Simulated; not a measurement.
# Se4SbCu3, RPBE: a self-consistent calculation at fixed positions

Program: an electronic-structure code (development build), plane waves with its own PAW datasets. The cell is a known structure type with other elements put in, at an estimated volume. It was generated, and needn't be a real material.

## Input

Lengths are in Å, energies in eV and positions fractional. Keys for the starting density, mixing and convergence are left out.

```yaml
crystal:
  lattice:
    - [0.0, 5.601382, 0.0]
    - [5.601382, 0.0, 0.0]
    - [2.800691, 2.800691, -5.591563]
  atoms:
    - { symbol: Se, position: [0.61685, 0.61685, 0.25784] }
    - { symbol: Se, position: [0.38315, 0.87469, 0.74216] }
    - { symbol: Se, position: [0.12531, 0.12531, 0.25784] }
    - { symbol: Se, position: [0.87469, 0.38315, 0.74216] }
    - { symbol: Sb, position: [0.0, 0.0, 0.0] }
    - { symbol: Cu, position: [0.25, 0.75, 0.5], spin: 1, spin_axis: [-0.48748, 0.36186, 0.79462] }
    - { symbol: Cu, position: [0.75, 0.25, 0.5], spin: 1, spin_axis: [-0.36643, -0.92445, -0.10549] }
    - { symbol: Cu, position: [0.5, 0.5, 0.0], spin: 1, spin_axis: [0.54253, 0.64599, 0.53699] }
kpoints:
  mp_grid: { grid: [4, 4, 3], shift: [0.0, 0.0, 0.5] }
magnetization:
  noncollinear: true
  spin_orbit: false
scf:
  occupations: { method: cold, width: 0.0987 }
hamiltonian:
  pseudopotentials: { kind: paw }
  xc: rpbe
basis:
  ecutwfc: 420
```

## Result

- Free energy: -48285.6634 eV per cell, -6035.7079 eV per atom (its zero depends on the PAW datasets)
- Energy extrapolated to zero smearing: -48285.6649 eV per cell
- Valence electrons: 136
- k-points at the start of the run: 48
- Spin: spinor wavefunctions, with every site's spin moment under 0.01 μB

Electrons near each atom are the smooth valence density's integral over a sphere (radii in Å: Se 1.40, Sb 1.40, Cu 1.40). The spheres may overlap, only waves up to 11 Å⁻¹ are summed, and the values aren't ionic charges.

| Atom | Electrons |
|---|---|
| Se 1 | 15.18 |
| Se 2 | 15.18 |
| Se 3 | 15.18 |
| Se 4 | 15.18 |
| Sb 5 | 13.23 |
| Cu 6 | 18.62 |
| Cu 7 | 18.62 |
| Cu 8 | 18.57 |

Long-wave Fourier components of the smooth valence density, as its integral over the cell times exp(-iG·r), in electrons:

| h k l | d, Å | Re | Im |
|---|---|---|---|
| 0 0 1 | 5.592 | -7.79 | 0.00 |
| 0 1 0 | 5.008 | -6.20 | 0.00 |
| 0 1 1 | 5.008 | -6.20 | 0.00 |
| 1 0 0 | 5.008 | -6.20 | 0.00 |
| 1 0 1 | 5.008 | -6.20 | 0.00 |
| 1 1 1 | 3.961 | -5.60 | 0.00 |
| 1 -1 0 | 3.961 | -5.60 | 0.00 |
| 1 1 0 | 3.232 | 54.4 | -45.4 |
| 1 1 2 | 3.232 | 54.4 | 45.4 |
| 1 -1 1 | 3.232 | 54.4 | -45.5 |
| 1 -1 -1 | 3.232 | 54.4 | 45.5 |
| 0 1 2 | 3.103 | -4.98 | 0.00 |
| 0 1 -1 | 3.103 | -4.98 | 0.00 |
| 1 0 2 | 3.103 | -4.98 | 0.00 |

This state isn't known to be the ground state.
